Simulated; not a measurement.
# O6BSc2, PBE: a self-consistent calculation at fixed positions

Program: an electronic-structure code (development build), plane waves with its own PAW datasets. The cell is a crystal's, with a point defect. It was generated, and needn't be a real material.

## Input

Lengths are in Å, energies in eV and positions fractional. Keys for the starting density, mixing and convergence are left out.

```yaml
crystal:
  lattice:
    - [4.636424, -0.018369, 0.004243]
    - [-2.33412, 4.068941, -0.040543]
    - [-2.318969, 1.314901, 4.895409]
  atoms:
    - { symbol: O, position: [0.988771, 0.773344, 0.753461] }
    - { symbol: O, position: [0.27011, 0.462601, 0.752474] }
    - { symbol: O, position: [0.570057, 0.036871, 0.733566] }
    - { symbol: O, position: [0.024547, 0.244003, 0.243687] }
    - { symbol: O, position: [0.779898, 0.500407, 0.281637] }
    - { symbol: O, position: [0.470405, 0.949438, 0.229152] }
    - { symbol: B, position: [0.252141, 0.729399, 0.771698] }
    - { symbol: Sc, position: [0.026752, 0.005852, 0.974367] }
    - { symbol: Sc, position: [0.4808, 0.536179, 0.4678] }
kpoints:
  mp_grid: { grid: [5, 5, 4], shift: [0.5, 0.0, 0.0] }
magnetization:
  spin_polarized: false
scf:
  occupations: { method: fermi_dirac }
  lower_state_search: "off"
hamiltonian:
  pseudopotentials: { kind: paw }
  xc: pbe
basis:
  ecutwfc: 420
```

## Result

- Free energy: -7834.8023 eV per cell, -870.5336 eV per atom (its zero depends on the PAW datasets)
- Energy extrapolated to zero smearing: -7834.6790 eV per cell
- Valence electrons: 61
- k-points at the start of the run: 51
- Spin: not polarised

Electrons near each atom are the smooth valence density's integral over a sphere (radii in Å: O 0.95, B 1.15, Sc 1.40). The spheres may overlap, only waves up to 11 Å⁻¹ are summed, and the values aren't ionic charges.

| Atom | Electrons |
|---|---|
| O 1 | 6.04 |
| O 2 | 5.98 |
| O 3 | 5.79 |
| O 4 | 5.43 |
| O 5 | 5.38 |
| O 6 | 5.58 |
| B 7 | 5.50 |
| Sc 8 | 10.43 |
| Sc 9 | 10.25 |

Long-wave Fourier components of the smooth valence density, as its integral over the cell times exp(-iG·r), in electrons:

| h k l | d, Å | Re | Im |
|---|---|---|---|
| 0 0 1 | 4.910 | -0.16 | 2.01 |
| 0 1 0 | 3.933 | 0.74 | 2.32 |
| 1 -1 -1 | 3.885 | -0.01 | -3.40 |
| 1 0 0 | 3.864 | 0.67 | -3.10 |
| 1 -1 0 | 3.558 | 5.49 | 3.15 |
| 1 0 -1 | 3.535 | 6.91 | -3.39 |
| 0 1 1 | 3.526 | 7.83 | 1.58 |
| 0 1 -1 | 2.754 | 17.9 | -3.65 |
| 1 -1 -2 | 2.707 | 15.1 | -5.91 |
| 1 0 1 | 2.702 | 16.7 | -0.26 |
| 0 0 2 | 2.455 | -13.3 | 3.65 |
| 1 -1 1 | 2.393 | 0.58 | -0.50 |
| 1 0 -2 | 2.384 | -0.07 | -1.94 |
| 0 1 2 | 2.363 | -1.14 | -3.06 |

This state isn't known to be the ground state.
